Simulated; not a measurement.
# Co2O2Br2, a composed functional: a self-consistent calculation at fixed positions

Program: an electronic-structure code (development build), plane waves with its own PAW datasets. The cell is a known structure type with other elements put in, at an estimated volume. It was generated, and needn't be a real material.

## Input

Lengths are in Å, energies in eV and positions fractional. Keys for the starting density, mixing and convergence are left out.

```yaml
crystal:
  lattice:
    - [3.67529945, 0.0, 0.0]
    - [0.0, 3.38414791, 0.0]
    - [0.0, 0.0, 8.27742929]
  atoms:
    - { symbol: Co, position: [0.25, 0.75, 0.1108], spin: 3.0 }
    - { symbol: Co, position: [0.75, 0.25, 0.8892], spin: 3.0 }
    - { symbol: O, position: [0.25, 0.25, 0.945] }
    - { symbol: O, position: [0.75, 0.75, 0.055] }
    - { symbol: Br, position: [0.25, 0.25, 0.328] }
    - { symbol: Br, position: [0.75, 0.75, 0.672] }
kpoints:
  mp_grid: { grid: [5, 5, 2], shift: [0, 0, 0] }
magnetization:
  spin_polarized: true
scf:
  occupations: { method: gaussian, width: 0.2382 }
hamiltonian:
  pseudopotentials: { kind: paw }
  xc:
    exchange: pbe
    correlation: pbe
    exx: [{ coeff: 0.165, omega: 0.583 }, { coeff: 0.071 }]
basis:
  ecutwfc: 420
```

## Result

- Free energy: -16951.9699 eV per cell, -2825.3283 eV per atom (its zero depends on the PAW datasets)
- Energy extrapolated to zero smearing: -16951.9633 eV per cell
- Valence electrons: 60
- k-points at the start of the run: 18
- Spin: collinear
- Total spin moment of the cell: about 7.9 μB

Electrons near each atom are the smooth valence density's integral over a sphere (radii in Å: Co 1.39, O 0.95, Br 1.40). The spheres may overlap, only waves up to 11 Å⁻¹ are summed, and the values aren't ionic charges. The spin moments are the program's own, from other spheres that don't overlap.

| Atom | Electrons | Spin moment, μB |
|---|---|---|
| Co 1 | 16.70 | 2.86 |
| Co 2 | 16.70 | 2.86 |
| O 3 | 5.72 | 0.49 |
| O 4 | 5.72 | 0.49 |
| Br 5 | 6.12 | 0.26 |
| Br 6 | 6.12 | 0.26 |

Long-wave Fourier components of the smooth valence density, as its integral over the cell times exp(-iG·r), in electrons:

| h k l | d, Å | Re | Im |
|---|---|---|---|
| 0 0 1 | 8.277 | 29.7 | 0.00 |
| 0 0 2 | 4.139 | 7.95 | 0.00 |
| 1 0 1 | 3.359 | -19.4 | 0.00 |
| 1 0 -1 | 3.359 | 19.4 | 0.00 |
| 0 1 1 | 3.132 | 13.7 | 0.00 |
| 0 1 -1 | 3.132 | -13.7 | 0.00 |
| 0 0 3 | 2.759 | -2.64 | 0.00 |
| 1 0 2 | 2.748 | -14.0 | 0.00 |
| 1 0 -2 | 2.748 | 14.0 | 0.00 |
| 0 1 2 | 2.620 | 31.1 | 0.00 |
| 0 1 -2 | 2.620 | -31.1 | 0.00 |
| 1 1 0 | 2.490 | 10.8 | 0.00 |
| 1 -1 0 | 2.490 | -10.8 | 0.00 |
| 1 1 1 | 2.384 | 11.1 | 0.00 |

A later search on this cell and these settings reached a state 25 meV per atom lower, so the state above isn't the ground state.
